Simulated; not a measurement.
# As8Cu4Ho4, PBE: a self-consistent calculation at fixed positions

Program: an electronic-structure code (development build), plane waves with its own PAW datasets. The cell is a slab in vacuum. It was generated, and needn't be a real material.

## Input

Lengths are in Å, energies in eV and positions fractional. Keys for the starting density, mixing and convergence are left out.

```yaml
crystal:
  lattice:
    - [3.759688, 0.0, 0.0]
    - [0.022693, -3.809408, 0.0]
    - [0.0, 0.0, 29.265813]
  atoms:
    - { symbol: As, position: [0.239093, 0.693726, 0.289294] }
    - { symbol: As, position: [0.229568, 0.624678, 0.618723] }
    - { symbol: As, position: [0.739268, 0.187141, 0.289034] }
    - { symbol: As, position: [0.734822, 0.127792, 0.61881] }
    - { symbol: As, position: [0.243053, 0.212073, 0.178441] }
    - { symbol: As, position: [0.234279, 0.163214, 0.508459] }
    - { symbol: As, position: [0.74638, 0.732668, 0.072307] }
    - { symbol: As, position: [0.750103, 0.677925, 0.399373] }
    - { symbol: Cu, position: [0.243267, 0.719562, 0.126016] }
    - { symbol: Cu, position: [0.241969, 0.67262, 0.454639] }
    - { symbol: Cu, position: [0.740668, 0.231368, 0.124118] }
    - { symbol: Cu, position: [0.730041, 0.159454, 0.45497] }
    - { symbol: Ho, position: [0.254703, 0.240976, 0.038292] }
    - { symbol: Ho, position: [0.236735, 0.182023, 0.367607] }
    - { symbol: Ho, position: [0.734706, 0.704693, 0.210665] }
    - { symbol: Ho, position: [0.731053, 0.645141, 0.539069] }
kpoints:
  mp_grid: { grid: [5, 5, 1], shift: [0.5, 0.0, 0.0] }
magnetization:
  spin_polarized: false
scf:
  occupations: { method: fermi_dirac }
  lower_state_search: "off"
hamiltonian:
  pseudopotentials: { kind: paw }
  xc: pbe
basis:
  ecutwfc: 420
```

## Result

- Free energy: -110627.0878 eV per cell, -6914.1930 eV per atom (its zero depends on the PAW datasets)
- Energy extrapolated to zero smearing: -110625.7783 eV per cell
- Valence electrons: 280
- k-points at the start of the run: 13
- Spin: not polarised

Electrons near each atom are the smooth valence density's integral over a sphere (radii in Å: As 1.40, Cu 1.40, Ho 1.40). The spheres may overlap, only waves up to 11 Å⁻¹ are summed, and the values aren't ionic charges.

| Atom | Electrons |
|---|---|
| As 1 | 14.18 |
| As 2 | 13.99 |
| As 3 | 14.18 |
| As 4 | 13.99 |
| As 5 | 14.41 |
| As 6 | 14.40 |
| As 7 | 14.42 |
| As 8 | 14.38 |
| Cu 9 | 18.92 |
| Cu 10 | 18.87 |
| Cu 11 | 18.91 |
| Cu 12 | 18.87 |
| Ho 13 | 19.08 |
| Ho 14 | 19.15 |
| Ho 15 | 19.15 |
| Ho 16 | 19.15 |

Long-wave Fourier components of the smooth valence density, as the integral over the cell of the density times exp(-iG·r), in electrons:

| h k l | d, Å | Re | Im |
|---|---|---|---|
| 0 0 1 | 29.266 | -54.8 | -110 |
| 0 0 2 | 14.633 | 43.1 | -51.9 |
| 0 0 3 | 9.755 | -31.4 | -29.5 |
| 0 0 4 | 7.316 | -24.0 | -8.78 |
| 0 0 5 | 5.853 | -3.60 | -21.9 |
| 0 0 6 | 4.878 | -3.87 | 26.4 |
| 0 0 7 | 4.181 | -1.67 | -22.5 |
| 0 1 0 | 3.809 | -3.96 | -1.10 |
| 0 1 1 | 3.777 | 0.33 | -9.29 |
| 0 1 -1 | 3.777 | 1.57 | -6.01 |
| 1 0 0 | 3.760 | -2.19 | -0.03 |
| 1 0 1 | 3.729 | -2.41 | -7.37 |
| 1 0 -1 | 3.729 | 1.65 | -8.61 |
| 0 1 2 | 3.687 | 6.37 | 0.81 |

This state isn't known to be the ground state. Spin polarisation was switched off, and a magnetic state may lie much lower.
